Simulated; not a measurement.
# Sn4Si4, PBE: a self-consistent calculation at fixed positions

Program: an electronic-structure code (development build), plane waves with its own PAW datasets. The cell is a known structure type with other elements put in, at an estimated volume. It was generated, and needn't be a real material.

## Input

Lengths are in Å, energies in eV and positions fractional. Keys for the starting density, mixing and convergence are left out.

```yaml
crystal:
  lattice:
    - [5.612549, 0.0, 0.0]
    - [0.060735, 5.612219, 0.0]
    - [0.060735, 0.060076, 5.611898]
  atoms:
    - { symbol: Sn, position: [0.0, 0.0, 0.0] }
    - { symbol: Sn, position: [0.5, 0.5, 0.0] }
    - { symbol: Sn, position: [0.0, 0.5, 0.5] }
    - { symbol: Sn, position: [0.5, 0.0, 0.5] }
    - { symbol: Si, position: [0.5, 0.5, 0.5] }
    - { symbol: Si, position: [0.0, 0.0, 0.5] }
    - { symbol: Si, position: [0.5, 0.0, 0.0] }
    - { symbol: Si, position: [0.0, 0.5, 0.0] }
kpoints:
  mp_grid: { grid: [3, 3, 3], shift: [0.5, 0.5, 0.5] }
magnetization:
  spin_polarized: false
scf:
  occupations: { method: fermi_dirac }
  lower_state_search: "off"
hamiltonian:
  pseudopotentials: { kind: paw }
  xc: pbe
basis:
  ecutwfc: 420
```

## Result

- Free energy: -26637.0297 eV per cell, -3329.6287 eV per atom (its zero depends on the PAW datasets)
- Energy extrapolated to zero smearing: -26636.9093 eV per cell
- Valence electrons: 72
- k-points at the start of the run: 6
- Spin: not polarised

Electrons near each atom are the smooth valence density's integral over a sphere (radii in Å: Sn 1.40, Si 1.40). The spheres may overlap, only waves up to 11 Å⁻¹ are summed, and the values aren't ionic charges.

| Atom | Electrons |
|---|---|
| Sn 1 | 12.27 |
| Sn 2 | 12.27 |
| Sn 3 | 12.27 |
| Sn 4 | 12.27 |
| Si 5 | 3.16 |
| Si 6 | 3.16 |
| Si 7 | 3.16 |
| Si 8 | 3.16 |

Long-wave Fourier components of the smooth valence density, as its integral over the cell times exp(-iG·r), in electrons:

| h k l | d, Å | Re | Im |
|---|---|---|---|
| 1 1 1 | 3.275 | 29.6 | 0.00 |
| 1 1 -1 | 3.228 | 29.4 | 0.00 |
| 1 -1 1 | 3.228 | 29.4 | 0.00 |
| 1 -1 -1 | 3.228 | 29.4 | 0.00 |
| 0 2 0 | 2.806 | 33.9 | 0.00 |
| 2 0 0 | 2.806 | 33.9 | 0.00 |
| 0 0 2 | 2.806 | 33.9 | 0.00 |
| 0 2 2 | 1.995 | 20.8 | 0.00 |
| 2 2 0 | 1.995 | 20.8 | 0.00 |
| 2 0 2 | 1.995 | 20.8 | 0.00 |
| 2 -2 0 | 1.974 | 20.5 | 0.00 |
| 0 2 -2 | 1.974 | 20.5 | 0.00 |
| 2 0 -2 | 1.974 | 20.5 | 0.00 |

This state isn't known to be the ground state.
